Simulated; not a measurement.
# Nd2AuTl, r2SCAN: a self-consistent calculation at fixed positions

Program: an electronic-structure code (development build), plane waves with its own PAW datasets. The cell is a known structure type with other elements put in, then strained and with its atoms displaced. It was generated, and needn't be a real material.

## Input

Lengths are in Å, energies in eV and positions fractional. Keys for the starting density, mixing and convergence are left out.

```yaml
crystal:
  lattice:
    - [0.073506, 3.83856, 3.78399]
    - [3.822861, 0.071807, 3.785689]
    - [3.78413, 3.801527, 0.110538]
  atoms:
    - { symbol: Nd, position: [0.261498, 0.228261, 0.262944] }
    - { symbol: Au, position: [0.740868, 0.718131, 0.761777] }
    - { symbol: Nd, position: [0.52873, 0.47482, 0.500215] }
    - { symbol: Tl, position: [0.993119, 0.040788, 0.000983] }
kpoints:
  mp_grid: { grid: [4, 4, 4], shift: [0.5, 0.0, 0.5] }
magnetization:
  spin_polarized: false
scf:
  occupations: { method: gaussian, width: 0.0193 }
  lower_state_search: standard
hamiltonian:
  pseudopotentials: { kind: paw }
  xc: r2scan
basis:
  ecutwfc: 500
```

## Result

- Free energy: -39307.8206 eV per cell, -9826.9552 eV per atom (its zero depends on the PAW datasets)
- Energy extrapolated to zero smearing: -39307.8185 eV per cell
- Valence electrons: 60
- k-points at the start of the run: 32
- Spin: not polarised

Electrons near each atom are the smooth valence density's integral over a sphere (radii in Å: Nd 1.40, Au 1.40, Tl 1.40). The spheres may overlap, only waves up to 11 Å⁻¹ are summed, and the values aren't ionic charges.

| Atom | Electrons |
|---|---|
| Nd 1 | 11.66 |
| Au 2 | 17.79 |
| Nd 3 | 11.63 |
| Tl 4 | 11.41 |

Long-wave Fourier components of the smooth valence density, as its integral over the cell times exp(-iG·r), in electrons:

| h k l | d, Å | Re | Im |
|---|---|---|---|
| 1 1 1 | 4.440 | 2.75 | -7.24 |
| 0 1 0 | 4.329 | -1.75 | 1.55 |
| 1 0 0 | 4.326 | -1.29 | 7.78 |
| 0 0 1 | 4.269 | 0.47 | 5.59 |
| 1 0 1 | 3.783 | -5.38 | 0.31 |
| 0 1 1 | 3.765 | -5.61 | -3.09 |
| 1 1 0 | 3.727 | -5.04 | -6.02 |
| 2 1 1 | 2.694 | 27.3 | -0.18 |
| 1 2 1 | 2.689 | 26.4 | 2.63 |
| 1 1 2 | 2.680 | 27.4 | -0.89 |
| 1 -1 0 | 2.657 | 26.7 | -2.75 |
| 0 1 -1 | 2.618 | 26.2 | 3.40 |
| 1 0 -1 | 2.610 | 26.6 | 0.69 |
| 2 1 2 | 2.307 | -1.72 | 4.27 |

This state isn't known to be the ground state.
